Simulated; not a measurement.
# Mo2O2Br2, r2SCAN with spin-orbit coupling: a self-consistent calculation at fixed positions

Program: an electronic-structure code (development build), plane waves with its own PAW datasets. The cell is a known structure type with other elements put in, then strained and with its atoms displaced. It was generated, and needn't be a real material.

## Input

Lengths are in Å, energies in eV and positions fractional. Keys for the starting density, mixing and convergence are left out.

```yaml
crystal:
  lattice:
    - [3.959196, 0.001267, -3.7e-05]
    - [0.001134, 3.544954, -9.6e-05]
    - [-8.3e-05, -0.00024, 8.835575]
  atoms:
    - { symbol: Mo, position: [0.263549, 0.245033, 0.091348], spin: 2, spin_axis: [-1.0e-05, -3.0e-05, 1.0] }
    - { symbol: Mo, position: [0.741739, 0.744827, 0.885359], spin: -2, spin_axis: [-1.0e-05, -3.0e-05, 1.0] }
    - { symbol: O, position: [0.278087, 0.761766, 0.950771] }
    - { symbol: O, position: [0.760709, 0.294576, 0.039544] }
    - { symbol: Br, position: [0.264217, 0.77646, 0.313156] }
    - { symbol: Br, position: [0.72674, 0.216595, 0.661775] }
kpoints:
  mp_grid: { grid: [5, 5, 2], shift: [0.0, 0.5, 0.5] }
magnetization:
  noncollinear: true
  spin_orbit: true
scf:
  occupations: { method: fermi_dirac, width: 0.0589 }
hamiltonian:
  pseudopotentials: { kind: paw_fr }
  xc: r2scan
basis:
  ecutwfc: 500
```

## Result

- Free energy: -16641.0896 eV per cell, -2773.5149 eV per atom (its zero depends on the PAW datasets)
- Energy extrapolated to zero smearing: -16641.0896 eV per cell
- Valence electrons: 54
- k-points at the start of the run: 50
- Spin: spinor wavefunctions
- Total spin moment of the cell: about (0.0, 0.0, 0.0) μB

Electrons near each atom are the smooth valence density's integral over a sphere (radii in Å: Mo 1.40, O 0.95, Br 1.40). The spheres may overlap, only waves up to 11 Å⁻¹ are summed, and the values aren't ionic charges. The spin moments are the program's own, under a smooth weight round each atom that overlaps its neighbours', so an atom can show some of a neighbour's spin and they needn't add up to the total.

| Atom | Electrons | Spin moment (x, y, z), μB |
|---|---|---|
| Mo 1 | 12.70 | 0.00, 0.00, 1.90 |
| Mo 2 | 12.69 | 0.00, 0.00, -1.91 |
| O 3 | 5.83 | 0.00, 0.00, -0.12 |
| O 4 | 5.81 | 0.00, 0.00, 0.17 |
| Br 5 | 6.14 | 0.00, 0.00, 0.06 |
| Br 6 | 6.12 | 0.00, 0.00, -0.06 |

Long-wave Fourier components of the smooth valence density, as its integral over the cell times exp(-iG·r), in electrons:

| h k l | d, Å | Re | Im |
|---|---|---|---|
| 0 0 1 | 8.836 | 25.8 | 1.36 |
| 0 0 2 | 4.418 | 8.99 | 0.49 |
| 1 0 0 | 3.959 | -2.85 | 0.07 |
| 1 0 -1 | 3.613 | 13.6 | -0.73 |
| 1 0 1 | 3.613 | -15.8 | -1.54 |
| 0 1 0 | 3.545 | 0.41 | 0.20 |
| 0 1 -1 | 3.290 | 5.21 | -0.41 |
| 0 1 1 | 3.290 | -8.20 | -0.01 |
| 1 0 -2 | 2.948 | 5.07 | -0.86 |
| 1 0 2 | 2.948 | -5.68 | -1.31 |
| 0 0 3 | 2.945 | 5.95 | 0.65 |
| 0 1 -2 | 2.765 | 20.3 | -2.89 |
| 0 1 2 | 2.765 | -22.9 | -2.58 |
| 1 1 0 | 2.642 | -1.40 | -2.47 |

This state isn't known to be the ground state.
